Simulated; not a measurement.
# Ge2Ba2P4O16Pb, r2SCAN: a self-consistent calculation at fixed positions

Program: an electronic-structure code (development build), plane waves with its own PAW datasets. The cell is a crystal's, with a point defect. It was generated, and needn't be a real material.

## Input

Lengths are in Å, energies in eV and positions fractional. Keys for the starting density, mixing and convergence are left out.

```yaml
crystal:
  lattice:
    - [4.292854, 7.734237, 0.088862]
    - [4.116309, -2.485708, 0.041447]
    - [0.592947, -0.024313, -7.549969]
  atoms:
    - { symbol: Ge, position: [0.997001, 0.016005, 0.001733] }
    - { symbol: Ge, position: [0.499972, 0.503618, 0.994242] }
    - { symbol: Ba, position: [0.996645, 0.992846, 0.494121] }
    - { symbol: Ba, position: [0.497246, 0.511515, 0.500571] }
    - { symbol: P, position: [0.183084, 0.554297, 0.806393] }
    - { symbol: P, position: [0.683568, 0.064029, 0.805465] }
    - { symbol: P, position: [0.312774, 0.95104, 0.190389] }
    - { symbol: P, position: [0.812844, 0.43128, 0.194209] }
    - { symbol: O, position: [0.117401, 0.359972, 0.952319] }
    - { symbol: O, position: [0.610397, 0.856927, 0.947517] }
    - { symbol: O, position: [0.379495, 0.154598, 0.044773] }
    - { symbol: O, position: [0.883749, 0.654935, 0.04328] }
    - { symbol: O, position: [0.158469, 0.473178, 0.631005] }
    - { symbol: O, position: [0.659838, 0.977307, 0.615658] }
    - { symbol: O, position: [0.338048, 0.012729, 0.379956] }
    - { symbol: O, position: [0.850501, 0.523676, 0.386846] }
    - { symbol: O, position: [0.370727, 0.594262, 0.827781] }
    - { symbol: O, position: [0.865173, 0.091231, 0.831211] }
    - { symbol: O, position: [0.386373, 0.659563, 0.173317] }
    - { symbol: O, position: [0.895197, 0.145509, 0.168176] }
    - { symbol: O, position: [0.138124, 0.903672, 0.172783] }
    - { symbol: O, position: [0.631141, 0.411695, 0.172324] }
    - { symbol: O, position: [0.120514, 0.834817, 0.8313] }
    - { symbol: O, position: [0.615847, 0.335208, 0.831133] }
    - { symbol: Pb, position: [0.260295, 0.116533, 0.858174] }
kpoints:
  mp_grid: { grid: [2, 4, 3], shift: [0.0, 0.5, 0.0] }
magnetization:
  spin_polarized: false
scf:
  occupations: { method: fermi_dirac, width: 0.0318 }
  lower_state_search: "off"
hamiltonian:
  pseudopotentials: { kind: paw }
  xc: r2scan
basis:
  ecutwfc: 500
```

## Result

- Free energy: -44588.7075 eV per cell, -1783.5483 eV per atom (its zero depends on the PAW datasets)
- Energy extrapolated to zero smearing: -44588.7064 eV per cell
- Valence electrons: 178
- k-points at the start of the run: 12
- Spin: not polarised

Electrons near each atom are the smooth valence density's integral over a sphere (radii in Å: Ge 1.40, Ba 1.40, P 1.39, O 0.95, Pb 1.40). The spheres may overlap, only waves up to 11 Å⁻¹ are summed, and the values aren't ionic charges.

| Atom | Electrons |
|---|---|
| Ge 1 | 15.11 |
| Ge 2 | 14.76 |
| Ba 3 | 7.32 |
| Ba 4 | 7.32 |
| P 5 | 10.75 |
| P 6 | 9.74 |
| P 7 | 9.87 |
| P 8 | 8.43 |
| O 9 | 6.18 |
| O 10 | 5.98 |
| O 11 | 6.22 |
| O 12 | 5.87 |
| O 13 | 6.04 |
| O 14 | 5.89 |
| O 15 | 5.93 |
| O 16 | 5.83 |
| O 17 | 5.97 |
| O 18 | 5.96 |
| O 19 | 5.97 |
| O 20 | 6.05 |
| O 21 | 5.98 |
| O 22 | 5.92 |
| O 23 | 6.27 |
| O 24 | 6.09 |
| Pb 25 | 13.75 |

Long-wave Fourier components of the smooth valence density, as its integral over the cell times exp(-iG·r), in electrons:

| h k l | d, Å | Re | Im |
|---|---|---|---|
| 1 0 0 | 8.837 | -0.72 | -13.2 |
| 0 0 1 | 7.557 | 50.1 | 10.4 |
| 1 0 1 | 5.823 | 7.94 | -9.33 |
| 1 0 -1 | 5.667 | -8.77 | -5.61 |
| 0 1 0 | 4.797 | 8.23 | -6.73 |
| 2 0 0 | 4.418 | 10.9 | 2.19 |
| 1 -1 0 | 4.285 | 24.8 | -5.38 |
| 0 1 1 | 4.166 | 10.2 | -1.44 |
| 1 1 0 | 4.150 | 31.2 | -7.37 |
| 0 1 -1 | 3.942 | -1.24 | -9.44 |
| 2 0 1 | 3.861 | 35.9 | -7.47 |
| 1 -1 -1 | 3.795 | 40.2 | -6.55 |
| 0 0 2 | 3.778 | 17.9 | 10.6 |
| 2 0 -1 | 3.769 | -11.4 | 8.15 |

This state isn't known to be the ground state.
